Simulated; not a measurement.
# Ge2Co2Mo2, PBE: a self-consistent calculation at fixed positions

Program: an electronic-structure code (development build), plane waves with its own PAW datasets. The cell is a known structure type with other elements put in, then strained and with its atoms displaced. It was generated, and needn't be a real material.

## Input

Lengths are in Å, energies in eV and positions fractional. Keys for the starting density, mixing and convergence are left out.

```yaml
crystal:
  lattice:
    - [4.174198, -0.064032, -0.020425]
    - [-2.142553, 3.620281, 0.020161]
    - [-0.025682, 0.014443, 5.179089]
  atoms:
    - { symbol: Ge, position: [0.320781, 0.647197, 0.739319] }
    - { symbol: Ge, position: [0.652463, 0.335609, 0.240672] }
    - { symbol: Co, position: [0.333507, 0.66577, 0.258029] }
    - { symbol: Co, position: [0.675066, 0.347767, 0.74661] }
    - { symbol: Mo, position: [0.004901, 0.024124, 0.003855] }
    - { symbol: Mo, position: [0.996043, 0.989815, 0.494881] }
kpoints:
  mp_grid: { grid: [5, 5, 4], shift: [0.0, 0.5, 0.5] }
magnetization:
  spin_polarized: false
scf:
  occupations: { method: fermi_dirac }
  lower_state_search: "off"
hamiltonian:
  pseudopotentials: { kind: paw }
  xc: pbe
basis:
  ecutwfc: 420
```

## Result

- Free energy: -28754.4286 eV per cell, -4792.4048 eV per atom (its zero depends on the PAW datasets)
- Energy extrapolated to zero smearing: -28754.3214 eV per cell
- Valence electrons: 90
- k-points at the start of the run: 50
- Spin: not polarised

Electrons near each atom are the smooth valence density's integral over a sphere (radii in Å: Ge 1.40, Co 1.39, Mo 1.40). The spheres may overlap, only waves up to 11 Å⁻¹ are summed, and the values aren't ionic charges.

| Atom | Electrons |
|---|---|
| Ge 1 | 13.54 |
| Ge 2 | 13.55 |
| Co 3 | 17.20 |
| Co 4 | 17.20 |
| Mo 5 | 12.89 |
| Mo 6 | 12.90 |

Long-wave Fourier components of the smooth valence density, as its integral over the cell times exp(-iG·r), in electrons:

| h k l | d, Å | Re | Im |
|---|---|---|---|
| 0 0 1 | 5.179 | -1.19 | -0.63 |
| 1 -1 0 | 3.656 | -4.16 | 0.27 |
| 0 1 0 | 3.587 | -8.57 | -0.81 |
| 1 0 0 | 3.560 | -5.57 | -0.61 |
| 1 -1 -1 | 3.003 | -4.34 | 0.46 |
| 1 -1 1 | 2.971 | 5.25 | -0.81 |
| 0 1 1 | 2.956 | 5.71 | -5.21 |
| 0 1 -1 | 2.941 | -4.69 | -0.78 |
| 1 0 -1 | 2.941 | 5.95 | -0.62 |
| 1 0 1 | 2.926 | -5.16 | 2.47 |
| 0 0 2 | 2.589 | -27.8 | -1.44 |
| 1 -1 -2 | 2.124 | 26.9 | 0.18 |
| 0 1 2 | 2.105 | 27.2 | 0.50 |
| 1 -2 0 | 2.103 | 44.2 | 1.59 |

This state isn't known to be the ground state.
